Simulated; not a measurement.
# Yb2Se2, a composed functional: a self-consistent calculation at fixed positions

Program: an electronic-structure code (development build), plane waves with its own PAW datasets. The cell is strained, with displaced atoms. It was generated, and needn't be a real material.

## Input

Lengths are in Å, energies in eV and positions fractional. Keys for the starting density, mixing and convergence are left out.

```yaml
crystal:
  lattice:
    - [-3.004261, -0.044866, 3.056845]
    - [3.062475, -0.029549, 3.115058]
    - [0.015318, 5.96479, -0.074415]
  atoms:
    - { symbol: Yb, position: [0.994687, 0.008123, 0.496444] }
    - { symbol: Yb, position: [0.44811, 0.487073, 0.006587] }
    - { symbol: Se, position: [0.004572, 0.022356, 0.968896] }
    - { symbol: Se, position: [0.567115, 0.471716, 0.50183] }
kpoints:
  mp_grid: { grid: [3, 3, 2], shift: [0, 0, 0] }
magnetization:
  spin_polarized: false
scf:
  occupations: { method: fermi_dirac }
hamiltonian:
  pseudopotentials: { kind: paw }
  xc:
    exchange: pbe
    correlation: pbe
    exx: { coeff: 0.148, omega: 0.32 }
basis:
  ecutwfc: 420
```

## Result

The hybrid ran on the mesh above. Its free energy and density were then corrected to a 4×4×3 mesh, by adding the change that a PBE run showed between the two meshes.

- Free energy: -38536.0615 eV per cell, -9634.0154 eV per atom (its zero depends on the PAW datasets)
- Valence electrons: 80
- k-points at the start of the run: 10
- Spin: not polarised

Electrons near each atom are the smooth valence density's integral over a sphere (radii in Å: Yb 1.40, Se 1.40). The spheres may overlap, only waves up to 11 Å⁻¹ are summed, and the values aren't ionic charges.

| Atom | Electrons |
|---|---|
| Yb 1 | 22.11 |
| Yb 2 | 22.08 |
| Se 3 | 15.14 |
| Se 4 | 15.14 |

Long-wave Fourier components of the smooth valence density, as its integral over the cell times exp(-iG·r), in electrons:

| h k l | d, Å | Re | Im |
|---|---|---|---|
| 0 0 1 | 5.963 | -0.29 | 1.63 |
| 0 1 0 | 4.367 | 0.13 | -6.83 |
| 1 0 0 | 4.285 | 2.17 | -0.56 |
| 0 1 -1 | 3.546 | -12.6 | -2.61 |
| 1 0 -1 | 3.515 | -12.0 | -14.2 |
| 0 1 1 | 3.501 | -12.0 | 2.47 |
| 1 0 1 | 3.446 | -12.3 | -9.04 |
| 1 1 0 | 3.085 | 54.1 | 1.78 |
| 1 -1 0 | 3.033 | 52.9 | 0.44 |
| 0 0 2 | 2.982 | 53.9 | 3.28 |
| 1 1 -1 | 2.768 | -1.97 | 6.18 |
| 1 1 1 | 2.713 | -0.73 | 8.32 |
| 1 -1 -1 | 2.709 | 1.10 | 8.22 |
| 1 -1 1 | 2.697 | 1.15 | 10.3 |

This state isn't known to be the ground state.
